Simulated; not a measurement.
# TbRu3B2, r2SCAN: a self-consistent calculation at fixed positions

Program: an electronic-structure code (development build), plane waves with its own PAW datasets. The cell is a slab in vacuum. It was generated, and needn't be a real material.

## Input

Lengths are in Å, energies in eV and positions fractional. Keys for the starting density, mixing and convergence are left out.

```yaml
crystal:
  lattice:
    - [5.539779, 0.0, 0.0]
    - [0.03333, 2.997146, 0.0]
    - [0.0, 0.0, 13.148788]
  atoms:
    - { symbol: Tb, position: [0.914823, 0.979135, 0.057669] }
    - { symbol: Ru, position: [0.65371, 0.517691, 0.234268] }
    - { symbol: Ru, position: [0.112529, 0.48727, 0.24046] }
    - { symbol: Ru, position: [0.418053, 0.514699, 0.05153] }
    - { symbol: B, position: [0.401707, 0.002489, 0.184291] }
    - { symbol: B, position: [0.903465, 0.057118, 0.304172] }
kpoints:
  mp_grid: { grid: [3, 6, 1], shift: [0.5, 0.0, 0.0] }
magnetization:
  spin_polarized: false
scf:
  occupations: { method: fermi_dirac }
  lower_state_search: standard
hamiltonian:
  pseudopotentials: { kind: paw }
  xc: r2scan
basis:
  ecutwfc: 500
```

## Result

- Free energy: -27933.3933 eV per cell, -4655.5655 eV per atom (its zero depends on the PAW datasets)
- Energy extrapolated to zero smearing: -27933.2759 eV per cell
- Valence electrons: 73
- k-points at the start of the run: 10
- Spin: not polarised

Electrons near each atom are the smooth valence density's integral over a sphere (radii in Å: Tb 1.40, Ru 1.40, B 1.15). The spheres may overlap, only waves up to 11 Å⁻¹ are summed, and the values aren't ionic charges.

| Atom | Electrons |
|---|---|
| Tb 1 | 16.89 |
| Ru 2 | 15.41 |
| Ru 3 | 15.46 |
| Ru 4 | 15.03 |
| B 5 | 2.94 |
| B 6 | 2.93 |

Long-wave Fourier components of the smooth valence density, as its integral over the cell times exp(-iG·r), in electrons:

| h k l | d, Å | Re | Im |
|---|---|---|---|
| 0 0 1 | 13.149 | 34.5 | -47.8 |
| 0 0 2 | 6.574 | -7.96 | -24.6 |
| 1 0 0 | 5.539 | 4.32 | 3.68 |
| 1 0 1 | 5.105 | 2.93 | -2.93 |
| 1 0 -1 | 5.105 | -3.07 | 4.51 |
| 0 0 3 | 4.383 | 7.59 | 2.46 |
| 1 0 2 | 4.236 | -1.23 | -0.86 |
| 1 0 -2 | 4.236 | -2.73 | -2.10 |
| 1 0 3 | 3.437 | 1.95 | 0.80 |
| 1 0 -3 | 3.437 | 2.87 | -0.29 |
| 0 0 4 | 3.287 | 24.2 | -16.0 |
| 0 1 0 | 2.997 | -14.7 | 2.16 |
| 0 1 1 | 2.922 | 0.93 | 17.8 |
| 0 1 -1 | 2.922 | -0.28 | -13.0 |

This state isn't known to be the ground state.
